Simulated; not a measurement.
# U2Sb2, PBEsol: a self-consistent calculation at fixed positions

Program: an electronic-structure code (development build), plane waves with its own PAW datasets. The cell matches entry 9008761 of the Crystallography Open Database, at 1.020 times its volume per atom.

## Input

Lengths are in Å, energies in eV and positions fractional. Keys for the starting density, mixing and convergence are left out.

```yaml
crystal:
  lattice:
    - [3.11604892, 6.23209784, 3.11604892]
    - [3.11604892, 0.0, 3.11604892]
    - [-3.11604892, 0.0, 3.11604892]
  atoms:
    - { symbol: U, position: [0.0, 0.0, 0.0], spin: 2, spin_axis: [-0.70711, 0.0, 0.70711] }
    - { symbol: U, position: [0.5, 0.0, 0.5], spin: 2, spin_axis: [-0.70711, 0.0, 0.70711] }
    - { symbol: Sb, position: [0.0, 0.5, 0.5] }
    - { symbol: Sb, position: [0.5, 0.5, 0.0] }
kpoints:
  mp_grid: { grid: [3, 5, 4], shift: [0.5, 0.5, 0.0] }
magnetization:
  noncollinear: true
  spin_orbit: false
scf:
  occupations: { method: fermi_dirac }
hamiltonian:
  pseudopotentials: { kind: paw }
  xc: pbesol
basis:
  ecutwfc: 420
```

## Result

- Free energy: -40628.5084 eV per cell, -10157.1271 eV per atom (its zero depends on the PAW datasets)
- Energy extrapolated to zero smearing: -40628.2461 eV per cell
- Valence electrons: 58
- k-points at the start of the run: 24
- Spin: spinor wavefunctions
- Total spin moment of the cell: about (-3.8, 0.0, 3.8) μB

Electrons near each atom are the smooth valence density's integral over a sphere (radii in Å: U 1.40, Sb 1.40). The spheres may overlap, only waves up to 11 Å⁻¹ are summed, and the values aren't ionic charges. The spin moments are the program's own, under a smooth weight round each atom that overlaps its neighbours', so an atom can show some of a neighbour's spin and they needn't add up to the total.

| Atom | Electrons | Spin moment (x, y, z), μB |
|---|---|---|
| U 1 | 10.84 | -1.43, 0.00, 1.43 |
| U 2 | 10.84 | -1.43, 0.00, 1.43 |
| Sb 3 | 13.35 | 0.02, 0.00, -0.02 |
| Sb 4 | 13.35 | 0.02, 0.00, -0.02 |

Long-wave Fourier components of the smooth valence density, as the integral over the cell of the density times exp(-iG·r), in electrons:

| h k l | d, Å | Re | Im |
|---|---|---|---|
| 0 1 0 | 3.598 | -6.33 | 0.00 |
| 1 0 1 | 3.598 | -6.33 | 0.00 |
| 1 0 -1 | 3.598 | -6.33 | 0.00 |
| 2 1 0 | 3.598 | -6.33 | 0.00 |
| 1 1 1 | 3.116 | 29.9 | 0.00 |
| 1 1 -1 | 3.116 | 29.9 | 0.00 |
| 2 0 0 | 3.116 | 29.9 | 0.00 |
| 0 0 2 | 2.203 | 18.8 | 0.00 |
| 1 -1 1 | 2.203 | 18.8 | 0.00 |
| 1 -1 -1 | 2.203 | 18.8 | 0.00 |
| 2 2 0 | 2.203 | 18.8 | 0.00 |
| 3 1 1 | 2.203 | 18.8 | 0.00 |
| 3 1 -1 | 2.203 | 18.8 | 0.00 |
| 0 1 2 | 1.879 | -7.28 | 0.00 |

This state isn't known to be the ground state. An open f shell has many self-consistent states, and a run often ends in a higher one.
